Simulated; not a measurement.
# Cs2Dy2Zn2Au6, a composed functional: a self-consistent calculation at fixed positions

Program: an electronic-structure code (development build), plane waves with its own PAW datasets. The cell is a known structure type with other elements put in, then strained and with its atoms displaced. It was generated, and needn't be a real material.

## Input

Lengths are in Å, energies in eV and positions fractional. Keys for the starting density, mixing and convergence are left out.

```yaml
crystal:
  lattice:
    - [3.897034, 0.016542, 0.02426]
    - [1.916993, -7.41303, 0.002846]
    - [-0.064302, -0.012913, -10.335671]
  atoms:
    - { symbol: Cs, position: [0.742599, 0.51486, 0.7482] }
    - { symbol: Cs, position: [0.264591, 0.490625, 0.247136] }
    - { symbol: Dy, position: [0.998588, 0.004402, 0.998924] }
    - { symbol: Dy, position: [0.997413, 0.994826, 0.499823] }
    - { symbol: Zn, position: [0.46117, 0.083918, 0.751408] }
    - { symbol: Zn, position: [0.543508, 0.923446, 0.253315] }
    - { symbol: Au, position: [0.375909, 0.241459, 0.945565] }
    - { symbol: Au, position: [0.616676, 0.751046, 0.443145] }
    - { symbol: Au, position: [0.620878, 0.75328, 0.057249] }
    - { symbol: Au, position: [0.387934, 0.24665, 0.556721] }
    - { symbol: Au, position: [0.06309, 0.883584, 0.745955] }
    - { symbol: Au, position: [0.935636, 0.124552, 0.247621] }
kpoints:
  mp_grid: { grid: [5, 3, 2], shift: [0.5, 0.0, 0.5] }
magnetization:
  spin_polarized: false
scf:
  occupations: { method: fermi_dirac }
  lower_state_search: "off"
hamiltonian:
  pseudopotentials: { kind: paw }
  xc: { exchange: rpw86, correlation: pbe }
basis:
  ecutwfc: 420
```

## Result

- Free energy: -118857.5155 eV per cell, -9904.7930 eV per atom (its zero depends on the PAW datasets)
- Energy extrapolated to zero smearing: -118856.7236 eV per cell
- Valence electrons: 196
- k-points at the start of the run: 15
- Spin: not polarised

Electrons near each atom are the smooth valence density's integral over a sphere (radii in Å: Cs 1.40, Dy 1.40, Zn 1.40, Au 1.40). The spheres may overlap, only waves up to 11 Å⁻¹ are summed, and the values aren't ionic charges.

| Atom | Electrons |
|---|---|
| Cs 1 | 6.72 |
| Cs 2 | 6.73 |
| Dy 3 | 18.21 |
| Dy 4 | 18.19 |
| Zn 5 | 11.90 |
| Zn 6 | 11.84 |
| Au 7 | 18.00 |
| Au 8 | 17.97 |
| Au 9 | 17.94 |
| Au 10 | 17.95 |
| Au 11 | 18.05 |
| Au 12 | 18.03 |

Long-wave Fourier components of the smooth valence density, as its integral over the cell times exp(-iG·r), in electrons:

| h k l | d, Å | Re | Im |
|---|---|---|---|
| 0 0 1 | 10.335 | -0.20 | -0.21 |
| 0 1 0 | 7.421 | 68.6 | -0.74 |
| 0 1 1 | 6.035 | 10.1 | -1.03 |
| 0 1 -1 | 6.021 | -9.18 | -2.47 |
| 0 0 2 | 5.168 | 17.2 | -1.18 |
| 0 1 2 | 4.245 | 3.00 | 0.87 |
| 0 1 -2 | 4.236 | 3.36 | 0.19 |
| 1 0 0 | 3.777 | -4.99 | 0.86 |
| 1 1 0 | 3.761 | -1.84 | 0.17 |
| 0 2 0 | 3.711 | -6.14 | -2.00 |
| 1 0 -1 | 3.562 | -18.8 | -0.96 |
| 1 1 -1 | 3.547 | 17.6 | -1.70 |
| 1 0 1 | 3.533 | 20.4 | -0.22 |
| 1 1 1 | 3.522 | -20.3 | -1.34 |

This state isn't known to be the ground state.
